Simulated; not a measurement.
# F4Te6, r2SCAN: a self-consistent calculation at fixed positions

Program: an electronic-structure code (development build), plane waves with its own PAW datasets. The cell is a known structure type with other elements put in, at an estimated volume. It was generated, and needn't be a real material.

## Input

Lengths are in Å, energies in eV and positions fractional. Keys for the starting density, mixing and convergence are left out.

```yaml
crystal:
  lattice:
    - [0.0, 3.802378, 0.0]
    - [6.788879, -1.901189, 0.0]
    - [0.825841, 0.0, -9.326926]
  atoms:
    - { symbol: F, position: [0.6129, 0.2258, 0.5596] }
    - { symbol: F, position: [0.3871, 0.7742, 0.4404] }
    - { symbol: F, position: [0.201, 0.402, 0.8592] }
    - { symbol: F, position: [0.799, 0.598, 0.1408] }
    - { symbol: Te, position: [0.0289, 0.0578, 0.7116] }
    - { symbol: Te, position: [0.9711, 0.9422, 0.2884] }
    - { symbol: Te, position: [0.778, 0.556, 0.6594] }
    - { symbol: Te, position: [0.222, 0.444, 0.3406] }
    - { symbol: Te, position: [0.3747, 0.7494, 0.9637] }
    - { symbol: Te, position: [0.6253, 0.2506, 0.0363] }
kpoints:
  mp_grid: { grid: [5, 3, 2], shift: [0.0, 0.0, 0.5] }
magnetization:
  spin_polarized: false
scf:
  occupations: { method: fermi_dirac, width: 0.0258 }
  lower_state_search: "off"
hamiltonian:
  pseudopotentials: { kind: paw }
  xc: r2scan
basis:
  ecutwfc: 500
```

## Result

- Free energy: -45197.1982 eV per cell, -4519.7198 eV per atom (its zero depends on the PAW datasets)
- Energy extrapolated to zero smearing: -45197.1845 eV per cell
- Valence electrons: 124
- k-points at the start of the run: 15
- Spin: not polarised

Electrons near each atom are the smooth valence density's integral over a sphere (radii in Å: F 0.96, Te 1.40). The spheres may overlap, only waves up to 11 Å⁻¹ are summed, and the values aren't ionic charges.

| Atom | Electrons |
|---|---|
| F 1 | 6.62 |
| F 2 | 6.62 |
| F 3 | 6.64 |
| F 4 | 6.64 |
| Te 5 | 13.69 |
| Te 6 | 13.69 |
| Te 7 | 13.70 |
| Te 8 | 13.70 |
| Te 9 | 13.70 |
| Te 10 | 13.70 |

Long-wave Fourier components of the smooth valence density, as its integral over the cell times exp(-iG·r), in electrons:

| h k l | d, Å | Re | Im |
|---|---|---|---|
| 0 0 1 | 9.327 | 1.73 | 0.00 |
| 0 1 0 | 6.762 | -9.04 | 0.00 |
| 0 1 1 | 5.720 | 4.78 | 0.00 |
| 0 1 -1 | 5.259 | -7.11 | 0.00 |
| 0 0 2 | 4.663 | -3.21 | 0.00 |
| 0 1 2 | 4.008 | -14.3 | 0.00 |
| 0 1 -2 | 3.690 | 1.30 | 0.00 |
| 1 0 0 | 3.660 | 4.33 | 0.00 |
| 1 -1 0 | 3.660 | 4.33 | 0.00 |
| 1 0 1 | 3.435 | -14.8 | 0.00 |
| 1 -1 -1 | 3.435 | -14.8 | 0.00 |
| 0 2 0 | 3.381 | 3.35 | 0.00 |
| 1 0 -1 | 3.380 | -6.05 | 0.00 |
| 1 -1 1 | 3.380 | -6.05 | 0.00 |

This state isn't known to be the ground state.
